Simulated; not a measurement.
# SnErAu, PBE: a self-consistent calculation at fixed positions

Program: an electronic-structure code (development build), plane waves with its own PAW datasets. The cell is a slab in vacuum. It was generated, and needn't be a real material.

## Input

Lengths are in Å, energies in eV and positions fractional. Keys for the starting density, mixing and convergence are left out.

```yaml
crystal:
  lattice:
    - [4.800931, 0.0, 0.0]
    - [-2.374975, 4.020841, 0.0]
    - [0.0, 0.0, 12.228114]
  atoms:
    - { symbol: Sn, position: [0.084787, 0.971509, 0.103106] }
    - { symbol: Er, position: [0.833869, 0.233214, 0.247441] }
    - { symbol: Au, position: [0.443566, 0.568638, 0.171104] }
kpoints:
  mp_grid: { grid: [4, 5, 1], shift: [0.5, 0.5, 0.0] }
magnetization:
  spin_polarized: false
scf:
  occupations: { method: fermi_dirac }
  lower_state_search: "off"
hamiltonian:
  pseudopotentials: { kind: paw }
  xc: pbe
basis:
  ecutwfc: 420
```

## Result

- Free energy: -31259.2040 eV per cell, -10419.7347 eV per atom (its zero depends on the PAW datasets)
- Energy extrapolated to zero smearing: -31258.9017 eV per cell
- Valence electrons: 55
- k-points at the start of the run: 10
- Spin: not polarised

Electrons near each atom are the smooth valence density's integral over a sphere (radii in Å: Sn 1.40, Er 1.40, Au 1.40). The spheres may overlap, only waves up to 11 Å⁻¹ are summed, and the values aren't ionic charges.

| Atom | Electrons |
|---|---|
| Sn 1 | 12.32 |
| Er 2 | 20.10 |
| Au 3 | 18.00 |

Long-wave Fourier components of the smooth valence density, as its integral over the cell times exp(-iG·r), in electrons:

| h k l | d, Å | Re | Im |
|---|---|---|---|
| 0 0 1 | 12.228 | 20.0 | -45.6 |
| 0 0 2 | 6.114 | -25.5 | -26.4 |
| 1 0 0 | 4.134 | 3.69 | 4.50 |
| 1 -1 0 | 4.111 | 4.25 | 13.8 |
| 0 0 3 | 4.076 | -19.0 | 9.13 |
| 0 1 0 | 4.021 | -1.43 | -8.99 |
| 1 0 1 | 3.916 | 7.73 | -7.92 |
| 1 0 -1 | 3.916 | -6.41 | -4.15 |
| 1 -1 1 | 3.896 | 25.2 | -0.01 |
| 1 -1 -1 | 3.896 | -4.43 | -0.24 |
| 0 1 1 | 3.820 | -8.64 | 7.45 |
| 0 1 -1 | 3.820 | 11.9 | 0.18 |
| 1 0 2 | 3.425 | -6.84 | -10.0 |
| 1 0 -2 | 3.425 | 8.54 | -14.7 |

This state isn't known to be the ground state.
